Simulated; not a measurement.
# Bi4Br4S4Cu4, a composed functional: a self-consistent calculation at fixed positions

Program: an electronic-structure code (development build), plane waves with its own PAW datasets. The cell is a known structure type with other elements put in, at an estimated volume. It was generated, and needn't be a real material.

## Input

Lengths are in Å, energies in eV and positions fractional. Keys for the starting density, mixing and convergence are left out.

```yaml
crystal:
  lattice:
    - [10.34585668, 0.0, 0.0]
    - [0.0, 9.49290155, 0.0]
    - [0.0, 0.0, 4.27728441]
  atoms:
    - { symbol: Bi, position: [0.25, 0.22347, 0.5] }
    - { symbol: Bi, position: [0.75, 0.77653, 0.5] }
    - { symbol: Br, position: [0.25, 0.9779, 0.0] }
    - { symbol: Br, position: [0.75, 0.0221, 0.0] }
    - { symbol: Bi, position: [0.5, 0.5, 0.5] }
    - { symbol: Bi, position: [0.0, 0.5, 0.5] }
    - { symbol: S, position: [0.4852, 0.2428, 0.5] }
    - { symbol: S, position: [0.5148, 0.7572, 0.5] }
    - { symbol: S, position: [0.9852, 0.7572, 0.5] }
    - { symbol: S, position: [0.0148, 0.2428, 0.5] }
    - { symbol: Br, position: [0.25, 0.5371, 0.0] }
    - { symbol: Br, position: [0.75, 0.4629, 0.0] }
    - { symbol: Cu, position: [0.5758, 0.2064, 0.0] }
    - { symbol: Cu, position: [0.4242, 0.7936, 0.0] }
    - { symbol: Cu, position: [0.0758, 0.7936, 0.0] }
    - { symbol: Cu, position: [0.9242, 0.2064, 0.0] }
kpoints:
  mp_grid: { grid: [2, 2, 4], shift: [0.0, 0.0, 0.5] }
magnetization:
  spin_polarized: false
scf:
  occupations: { method: cold, width: 0.0159 }
  lower_state_search: "off"
hamiltonian:
  pseudopotentials: { kind: paw }
  xc: { exchange: r2scan, correlation: pbesol }
basis:
  ecutwfc: 500
```

## Result

- Free energy: -91075.9618 eV per cell, -5692.2476 eV per atom (its zero depends on the PAW datasets)
- Energy extrapolated to zero smearing: -91075.9617 eV per cell
- Valence electrons: 188
- k-points at the start of the run: 8
- Spin: not polarised

Electrons near each atom are the smooth valence density's integral over a sphere (radii in Å: Bi 1.40, Br 1.40, S 1.32, Cu 1.40). The spheres may overlap, only waves up to 11 Å⁻¹ are summed, and the values aren't ionic charges.

| Atom | Electrons |
|---|---|
| Bi 1 | 12.78 |
| Bi 2 | 12.78 |
| Br 3 | 6.13 |
| Br 4 | 6.13 |
| Bi 5 | 12.80 |
| Bi 6 | 12.80 |
| S 7 | 5.61 |
| S 8 | 5.61 |
| S 9 | 5.61 |
| S 10 | 5.61 |
| Br 11 | 6.02 |
| Br 12 | 6.02 |
| Cu 13 | 18.32 |
| Cu 14 | 18.32 |
| Cu 15 | 18.32 |
| Cu 16 | 18.32 |

Long-wave Fourier components of the smooth valence density, as its integral over the cell times exp(-iG·r), in electrons:

| h k l | d, Å | Re | Im |
|---|---|---|---|
| 0 1 0 | 9.493 | -1.94 | 0.00 |
| 1 1 0 | 6.995 | 8.64 | 0.00 |
| 1 -1 0 | 6.995 | -8.64 | 0.00 |
| 2 0 0 | 5.173 | 37.1 | 0.00 |
| 0 2 0 | 4.747 | -55.3 | 0.00 |
| 2 1 0 | 4.542 | -14.2 | 0.00 |
| 2 -1 0 | 4.542 | -14.2 | 0.00 |
| 1 2 0 | 4.314 | 7.11 | 0.00 |
| 1 -2 0 | 4.314 | -7.11 | 0.00 |
| 0 0 1 | 4.277 | 25.6 | 0.00 |
| 0 1 1 | 3.900 | 33.2 | 0.00 |
| 0 1 -1 | 3.900 | 33.2 | 0.00 |
| 1 1 1 | 3.649 | 50.2 | 0.00 |
| 1 1 -1 | 3.649 | 50.2 | 0.00 |

This state isn't known to be the ground state.
